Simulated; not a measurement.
# I2O6Li2, a composed functional: a self-consistent calculation at fixed positions

Program: an electronic-structure code (development build), plane waves with its own PAW datasets. The cell is strained, with displaced atoms. It was generated, and needn't be a real material.

## Input

Lengths are in Å, energies in eV and positions fractional. Keys for the starting density, mixing and convergence are left out.

```yaml
crystal:
  lattice:
    - [2.846583, 4.897017, 0.026251]
    - [-2.859603, 4.904535, 0.003769]
    - [0.021223, 0.016362, 5.393816]
  atoms:
    - { symbol: I, position: [0.377226, 0.320655, 0.224504] }
    - { symbol: I, position: [0.647507, 0.711825, 0.658659] }
    - { symbol: O, position: [0.294008, 0.641013, 0.022862] }
    - { symbol: O, position: [0.336778, 0.010689, 0.481527] }
    - { symbol: O, position: [0.002562, 0.261875, 0.020698] }
    - { symbol: O, position: [0.654966, 0.299709, 0.530628] }
    - { symbol: O, position: [0.67901, 0.941354, 0.987118] }
    - { symbol: O, position: [0.987811, 0.678022, 0.5398] }
    - { symbol: Li, position: [0.012715, 0.999641, 0.257907] }
    - { symbol: Li, position: [0.988886, 0.03111, 0.776218] }
kpoints:
  mp_grid: { grid: [2, 2, 2], shift: [0, 0, 0] }
magnetization:
  spin_polarized: false
scf:
  occupations: { method: fermi_dirac }
hamiltonian:
  pseudopotentials: { kind: paw }
  xc: { preset: r2scan0, exx: 0.39 }
basis:
  ecutwfc: 500
```

## Result

The hybrid ran on the mesh above. Its free energy and density were then corrected to a 4×4×4 mesh, by adding the change that an r2SCAN run showed between the two meshes.

- Free energy: -18857.9639 eV per cell, -1885.7964 eV per atom (its zero depends on the PAW datasets)
- Valence electrons: 76
- k-points at the start of the run: 8
- Spin: not polarised

Electrons near each atom are the smooth valence density's integral over a sphere (radii in Å: I 1.40, O 0.95, Li 1.40). The spheres may overlap, only waves up to 11 Å⁻¹ are summed, and the values aren't ionic charges.

| Atom | Electrons |
|---|---|
| I 1 | 14.67 |
| I 2 | 14.85 |
| O 3 | 5.58 |
| O 4 | 5.63 |
| O 5 | 5.50 |
| O 6 | 5.52 |
| O 7 | 5.47 |
| O 8 | 5.59 |
| Li 9 | 2.95 |
| Li 10 | 3.00 |

Long-wave Fourier components of the smooth valence density, as the integral over the cell of the density times exp(-iG·r), in electrons:

| h k l | d, Å | Re | Im |
|---|---|---|---|
| 0 0 1 | 5.394 | -4.45 | -1.34 |
| 0 1 0 | 4.937 | -1.71 | 0.29 |
| 1 0 0 | 4.926 | -11.4 | 1.17 |
| 1 1 0 | 4.901 | -8.08 | 3.92 |
| 1 0 1 | 3.655 | -13.2 | -4.12 |
| 0 1 -1 | 3.649 | 19.9 | -8.14 |
| 1 1 1 | 3.638 | 19.8 | 2.41 |
| 0 1 1 | 3.635 | -18.4 | -4.35 |
| 1 0 -1 | 3.619 | 22.6 | -9.20 |
| 1 1 -1 | 3.616 | -10.7 | 7.79 |
| 1 -1 0 | 2.853 | 11.7 | 1.65 |
| 1 2 0 | 2.838 | 3.91 | -12.8 |
| 2 1 0 | 2.832 | 12.4 | -7.29 |
| 0 0 2 | 2.697 | 7.85 | -14.5 |

This state isn't known to be the ground state.
